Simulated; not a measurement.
# PtRbCl6, r2SCAN: a self-consistent calculation at fixed positions

Program: an electronic-structure code (development build), plane waves with its own PAW datasets. The cell is a crystal's, with a point defect. It was generated, and needn't be a real material.

## Input

Lengths are in Å, energies in eV and positions fractional. Keys for the starting density, mixing and convergence are left out.

```yaml
crystal:
  lattice:
    - [0.013328, 4.99236, 5.13081]
    - [4.985199, -0.055745, 5.199883]
    - [4.861501, 4.937735, 0.067953]
  atoms:
    - { symbol: Pt, position: [0.019448, 0.016534, 0.001632] }
    - { symbol: Rb, position: [0.268969, 0.268204, 0.20564] }
    - { symbol: Cl, position: [0.781561, 0.228253, 0.237456] }
    - { symbol: Cl, position: [0.278314, 0.742291, 0.209381] }
    - { symbol: Cl, position: [0.220707, 0.751613, 0.786659] }
    - { symbol: Cl, position: [0.788757, 0.200587, 0.769375] }
    - { symbol: Cl, position: [0.245831, 0.246812, 0.753975] }
    - { symbol: Cl, position: [0.758652, 0.734077, 0.255348] }
kpoints:
  mp_grid: { grid: [3, 3, 3], shift: [0.5, 0.0, 0.5] }
magnetization:
  spin_polarized: false
scf:
  occupations: { method: fermi_dirac }
  lower_state_search: "off"
hamiltonian:
  pseudopotentials: { kind: paw }
  xc: r2scan
basis:
  ecutwfc: 500
```

## Result

- Free energy: -22322.4987 eV per cell, -2790.3123 eV per atom (its zero depends on the PAW datasets)
- Energy extrapolated to zero smearing: -22322.3678 eV per cell
- Valence electrons: 69
- k-points at the start of the run: 14
- Spin: not polarised

Electrons near each atom are the smooth valence density's integral over a sphere (radii in Å: Pt 1.40, Rb 1.40, Cl 1.28). The spheres may overlap, only waves up to 11 Å⁻¹ are summed, and the values aren't ionic charges.

| Atom | Electrons |
|---|---|
| Pt 1 | 16.99 |
| Rb 2 | 7.45 |
| Cl 3 | 6.26 |
| Cl 4 | 6.15 |
| Cl 5 | 6.14 |
| Cl 6 | 6.17 |
| Cl 7 | 6.15 |
| Cl 8 | 6.02 |

Long-wave Fourier components of the smooth valence density, as its integral over the cell times exp(-iG·r), in electrons:

| h k l | d, Å | Re | Im |
|---|---|---|---|
| 0 1 0 | 5.883 | 16.4 | -8.07 |
| 1 1 1 | 5.794 | 16.1 | 3.39 |
| 1 0 0 | 5.777 | 17.4 | -8.75 |
| 0 0 1 | 5.690 | 21.0 | -6.70 |
| 1 1 0 | 5.130 | 18.6 | -2.05 |
| 1 0 1 | 4.992 | 19.0 | -2.79 |
| 0 1 1 | 4.914 | 18.6 | 0.36 |
| 1 2 1 | 3.598 | 7.78 | -3.76 |
| 2 1 1 | 3.578 | 7.90 | -3.48 |
| 0 1 -1 | 3.577 | 8.58 | -3.65 |
| 1 -1 0 | 3.542 | 9.54 | 2.92 |
| 1 0 -1 | 3.501 | 8.14 | -6.18 |
| 1 1 2 | 3.464 | 8.40 | -1.50 |
| 1 2 0 | 3.104 | 13.5 | 0.81 |

This state isn't known to be the ground state.
